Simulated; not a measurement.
# Ni2F4, PBE +U: a self-consistent calculation at fixed positions

Program: an electronic-structure code (development build), plane waves with its own PAW datasets. The cell is a known structure type with other elements put in, at an estimated volume. It was generated, and needn't be a real material.

## Input

Lengths are in Å, energies in eV and positions fractional. Keys for the starting density, mixing and convergence are left out.

```yaml
crystal:
  lattice:
    - [4.6349338, 0.0, 0.0]
    - [0.0, 4.6349338, 0.0]
    - [0.0, 0.0, 3.04678151]
  atoms:
    - { symbol: Ni, position: [0.0, 0.0, 0.0], spin: 2.0 }
    - { symbol: Ni, position: [0.5, 0.5, 0.5], spin: -2.0 }
    - { symbol: F, position: [0.304, 0.304, 0.0] }
    - { symbol: F, position: [0.696, 0.696, 0.0] }
    - { symbol: F, position: [0.804, 0.196, 0.5] }
    - { symbol: F, position: [0.196, 0.804, 0.5] }
kpoints:
  mp_grid: { grid: [4, 4, 6], shift: [0.0, 0.0, 0.5] }
magnetization:
  spin_polarized: true
scf:
  occupations: { method: gaussian, width: 0.0295 }
hamiltonian:
  pseudopotentials: { kind: paw }
  xc: pbe
  hubbard:
    projectors: all-electron-ortho-atomic
    sites: [{ species: Ni, l: d, u_eff: 4.69 }]
basis:
  ecutwfc: 420
```

## Result

- Free energy: -14910.7535 eV per cell, -2485.1256 eV per atom (its zero depends on the PAW datasets)
- Energy extrapolated to zero smearing: -14910.7535 eV per cell
- Valence electrons: 64
- k-points at the start of the run: 21
- Spin: collinear
- Total spin moment of the cell: about 0.0 μB

Electrons near each atom are the smooth valence density's integral over a sphere (radii in Å: Ni 1.38, F 0.96). The spheres may overlap, only waves up to 11 Å⁻¹ are summed, and the values aren't ionic charges. The spin moments are the program's own, from other spheres that don't overlap.

| Atom | Electrons | Spin moment, μB |
|---|---|---|
| Ni 1 | 17.67 | 1.72 |
| Ni 2 | 17.67 | -1.72 |
| F 3 | 6.75 | -0.03 |
| F 4 | 6.75 | -0.03 |
| F 5 | 6.75 | 0.03 |
| F 6 | 6.75 | 0.03 |

Long-wave Fourier components of the smooth valence density, as its integral over the cell times exp(-iG·r), in electrons:

| h k l | d, Å | Re | Im |
|---|---|---|---|
| 1 1 0 | 3.277 | 30.3 | 0.00 |
| 1 -1 0 | 3.277 | 30.3 | 0.00 |
| 0 1 1 | 2.546 | 18.1 | 0.00 |
| 0 1 -1 | 2.546 | 18.1 | 0.00 |
| 1 0 1 | 2.546 | 18.1 | 0.00 |
| 1 0 -1 | 2.546 | 18.1 | 0.00 |
| 0 2 0 | 2.317 | 9.07 | 0.00 |
| 2 0 0 | 2.317 | 9.07 | 0.00 |
| 1 1 1 | 2.232 | -15.8 | 0.00 |
| 1 1 -1 | 2.232 | -15.8 | 0.00 |
| 1 -1 1 | 2.232 | 15.8 | 0.00 |
| 1 -1 -1 | 2.232 | 15.8 | 0.00 |
| 1 2 0 | 2.073 | 9.82 | 0.00 |
| 1 -2 0 | 2.073 | -9.82 | 0.00 |

This state isn't known to be the ground state.
